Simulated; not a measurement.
# NiZn2O2, PBE0: a self-consistent calculation at fixed positions

Program: an electronic-structure code (development build), plane waves with its own PAW datasets. The cell is a known structure type with other elements put in, at an estimated volume. It was generated, and needn't be a real material.

## Input

Lengths are in Å, energies in eV and positions fractional. Keys for the starting density, mixing and convergence are left out.

```yaml
crystal:
  lattice:
    - [2.75615808, 0.0, 0.0]
    - [-1.37807904, 2.38690471, 0.0]
    - [-1.37807904, 0.79563457, 7.56268106]
  atoms:
    - { symbol: Ni, position: [0.0, 0.0, 0.0], spin: 2.0 }
    - { symbol: Zn, position: [0.21395, 0.78605, 0.64185] }
    - { symbol: Zn, position: [0.78605, 0.21395, 0.35815] }
    - { symbol: O, position: [0.37589, 0.62411, 0.12767] }
    - { symbol: O, position: [0.62411, 0.37589, 0.87233] }
kpoints:
  mp_grid: { grid: [7, 7, 3], shift: [0, 0, 0] }
magnetization:
  spin_polarized: true
scf:
  occupations: { method: fermi_dirac, width: 0.0229 }
hamiltonian:
  pseudopotentials: { kind: paw }
  xc: pbe0
basis:
  ecutwfc: 420
```

## Result

- Free energy: -13608.0379 eV per cell, -2721.6076 eV per atom (its zero depends on the PAW datasets)
- Energy extrapolated to zero smearing: -13608.0379 eV per cell
- Valence electrons: 54
- k-points at the start of the run: 44
- Spin: collinear
- Total spin moment of the cell: about 1.8 μB

Electrons near each atom are the smooth valence density's integral over a sphere (radii in Å: Ni 1.38, Zn 1.40, O 0.95). The spheres may overlap, only waves up to 11 Å⁻¹ are summed, and the values aren't ionic charges. The spin moments are the program's own, from other spheres that don't overlap.

| Atom | Electrons | Spin moment, μB |
|---|---|---|
| Ni 1 | 19.48 | 1.42 |
| Zn 2 | 11.28 | 0.02 |
| Zn 3 | 11.28 | 0.02 |
| O 4 | 5.81 | 0.08 |
| O 5 | 5.81 | 0.08 |

Long-wave Fourier components of the smooth valence density, as its integral over the cell times exp(-iG·r), in electrons:

| h k l | d, Å | Re | Im |
|---|---|---|---|
| 0 0 1 | 7.563 | 11.0 | 0.00 |
| 0 0 2 | 3.781 | 10.7 | 0.00 |
| 0 0 3 | 2.521 | 19.8 | 0.00 |
| 1 0 0 | 2.374 | 9.89 | 0.00 |
| 1 -1 -1 | 2.374 | 9.90 | 0.00 |
| 0 1 0 | 2.374 | 9.89 | 0.00 |
| 1 0 -1 | 2.336 | -1.11 | 0.00 |
| 0 1 1 | 2.336 | -1.11 | 0.00 |
| 1 -1 0 | 2.336 | -1.12 | 0.00 |
| 1 0 1 | 2.200 | 12.9 | 0.00 |
| 1 -1 -2 | 2.200 | 12.9 | 0.00 |
| 0 1 -1 | 2.200 | 12.9 | 0.00 |
| 0 1 2 | 2.112 | 27.9 | 0.00 |
| 1 0 -2 | 2.112 | 27.9 | 0.00 |

This state isn't known to be the ground state.
